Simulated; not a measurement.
# Ho2Li2S4, PBE: a self-consistent calculation at fixed positions

Program: an electronic-structure code (development build), plane waves with its own PAW datasets. The cell is a known structure type with other elements put in, at an estimated volume. It was generated, and needn't be a real material.

## Input

Lengths are in Å, energies in eV and positions fractional. Keys for the starting density, mixing and convergence are left out.

```yaml
crystal:
  lattice:
    - [3.74339063, 0.0, 0.0]
    - [-3.74339063, 6.48374853, 0.0]
    - [-1.87169532, 1.08062508, 6.25946037]
  atoms:
    - { symbol: Ho, position: [0.5, 0.25, 0.5], spin: 4.0 }
    - { symbol: Ho, position: [0.5, 0.75, 0.5], spin: -4.0 }
    - { symbol: Li, position: [0.0, 0.0, 0.0] }
    - { symbol: Li, position: [0.0, 0.5, 0.0] }
    - { symbol: S, position: [0.2426, 0.3787, 0.7278] }
    - { symbol: S, position: [0.2426, 0.8787, 0.7278] }
    - { symbol: S, position: [0.7574, 0.1213, 0.2722] }
    - { symbol: S, position: [0.7574, 0.6213, 0.2722] }
kpoints:
  mp_grid: { grid: [6, 3, 3], shift: [0.5, 0.0, 0.5] }
magnetization:
  spin_polarized: true
scf:
  occupations: { method: fermi_dirac }
hamiltonian:
  pseudopotentials: { kind: paw }
  xc: pbe
basis:
  ecutwfc: 420
```

## Result

- Free energy: -26669.6502 eV per cell, -3333.7063 eV per atom (its zero depends on the PAW datasets)
- Energy extrapolated to zero smearing: -26669.6328 eV per cell
- Valence electrons: 72
- k-points at the start of the run: 27
- Spin: collinear
- Total spin moment of the cell: about 0.0 μB

Electrons near each atom are the smooth valence density's integral over a sphere (radii in Å: Ho 1.40, Li 1.40, S 1.32). The spheres may overlap, only waves up to 11 Å⁻¹ are summed, and the values aren't ionic charges. The spin moments are the program's own, from other spheres that don't overlap.

| Atom | Electrons | Spin moment, μB |
|---|---|---|
| Ho 1 | 19.09 | 3.79 |
| Ho 2 | 19.09 | -3.79 |
| Li 3 | 2.50 | 0.00 |
| Li 4 | 2.50 | 0.00 |
| S 5 | 5.51 | 0.01 |
| S 6 | 5.51 | -0.01 |
| S 7 | 5.51 | 0.01 |
| S 8 | 5.51 | -0.01 |

Long-wave Fourier components of the smooth valence density, as its integral over the cell times exp(-iG·r), in electrons:

| h k l | d, Å | Re | Im |
|---|---|---|---|
| 0 0 1 | 6.260 | -34.8 | 0.00 |
| 0 2 0 | 3.195 | -23.7 | 0.00 |
| 1 0 0 | 3.195 | -23.7 | 0.00 |
| 1 -2 -1 | 3.195 | -23.7 | 0.00 |
| 0 0 2 | 3.130 | 20.4 | 0.00 |
| 0 2 1 | 3.064 | 19.9 | 0.00 |
| 1 0 -1 | 3.064 | 19.9 | 0.00 |
| 1 -2 0 | 3.064 | 19.9 | 0.00 |
| 0 2 -1 | 2.668 | 36.5 | 0.00 |
| 1 0 1 | 2.668 | 36.5 | 0.00 |
| 1 -2 -2 | 2.668 | 36.5 | 0.00 |
| 0 2 2 | 2.454 | -18.0 | 0.00 |
| 1 -2 1 | 2.454 | -18.0 | 0.00 |
| 1 0 -2 | 2.454 | -18.0 | 0.00 |

This state isn't known to be the ground state. An open f shell has many self-consistent states, and a run often ends in a higher one.
